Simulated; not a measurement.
# LaCuSb3, r2SCAN with spin-orbit coupling: a self-consistent calculation at fixed positions

Program: an electronic-structure code (development build), plane waves with its own PAW datasets. The cell is a known structure type with other elements put in, at an estimated volume. It was generated, and needn't be a real material.

## Input

Lengths are in Å, energies in eV and positions fractional. Keys for the starting density, mixing and convergence are left out.

```yaml
crystal:
  lattice:
    - [0.0, 4.726809, 0.0]
    - [4.726809, 0.0, 0.0]
    - [2.363404, 2.363404, -5.764484]
  atoms:
    - { symbol: La, position: [0.1336, 0.1336, 0.7328] }
    - { symbol: Cu, position: [0.5204, 0.5204, 0.9592] }
    - { symbol: Sb, position: [0.8827, 0.3827, 0.2346] }
    - { symbol: Sb, position: [0.3827, 0.8827, 0.2346] }
    - { symbol: Sb, position: [0.7515, 0.7515, 0.497] }
kpoints:
  mp_grid: { grid: [4, 4, 3], shift: [0.0, 0.0, 0.0] }
magnetization:
  noncollinear: true
  spin_orbit: true
scf:
  occupations: { method: gaussian, width: 0.0149 }
hamiltonian:
  pseudopotentials: { kind: paw_fr }
  xc: r2scan
basis:
  ecutwfc: 500
```

## Result

- Free energy: -32345.1977 eV per cell, -6469.0395 eV per atom (its zero depends on the PAW datasets)
- Energy extrapolated to zero smearing: -32345.1973 eV per cell
- Valence electrons: 75
- k-points at the start of the run: 17
- Spin: spinor wavefunctions, with every site's spin moment under 0.01 μB

Electrons near each atom are the smooth valence density's integral over a sphere (radii in Å: La 1.40, Cu 1.40, Sb 1.40). The spheres may overlap, only waves up to 11 Å⁻¹ are summed, and the values aren't ionic charges.

| Atom | Electrons |
|---|---|
| La 1 | 8.11 |
| Cu 2 | 18.40 |
| Sb 3 | 13.17 |
| Sb 4 | 13.17 |
| Sb 5 | 13.33 |

Long-wave Fourier components of the smooth valence density, as its integral over the cell times exp(-iG·r), in electrons:

| h k l | d, Å | Re | Im |
|---|---|---|---|
| 0 0 1 | 5.764 | 5.90 | -13.2 |
| 0 1 0 | 4.373 | -12.1 | 8.74 |
| 1 0 1 | 4.373 | -12.1 | -8.74 |
| 0 1 1 | 4.373 | -12.1 | -8.74 |
| 1 0 0 | 4.373 | -12.1 | 8.74 |
| 1 -1 0 | 3.342 | 10.3 | 0.00 |
| 1 1 1 | 3.342 | 10.3 | 0.00 |
| 0 1 -1 | 2.982 | -16.8 | -5.61 |
| 1 0 2 | 2.982 | -16.8 | 5.62 |
| 0 1 2 | 2.982 | -16.8 | 5.62 |
| 1 0 -1 | 2.982 | -16.8 | -5.61 |
| 1 -1 1 | 2.892 | 3.19 | 24.3 |
| 1 -1 -1 | 2.892 | 3.19 | -24.3 |
| 1 1 0 | 2.892 | 3.20 | -24.2 |

This state isn't known to be the ground state.
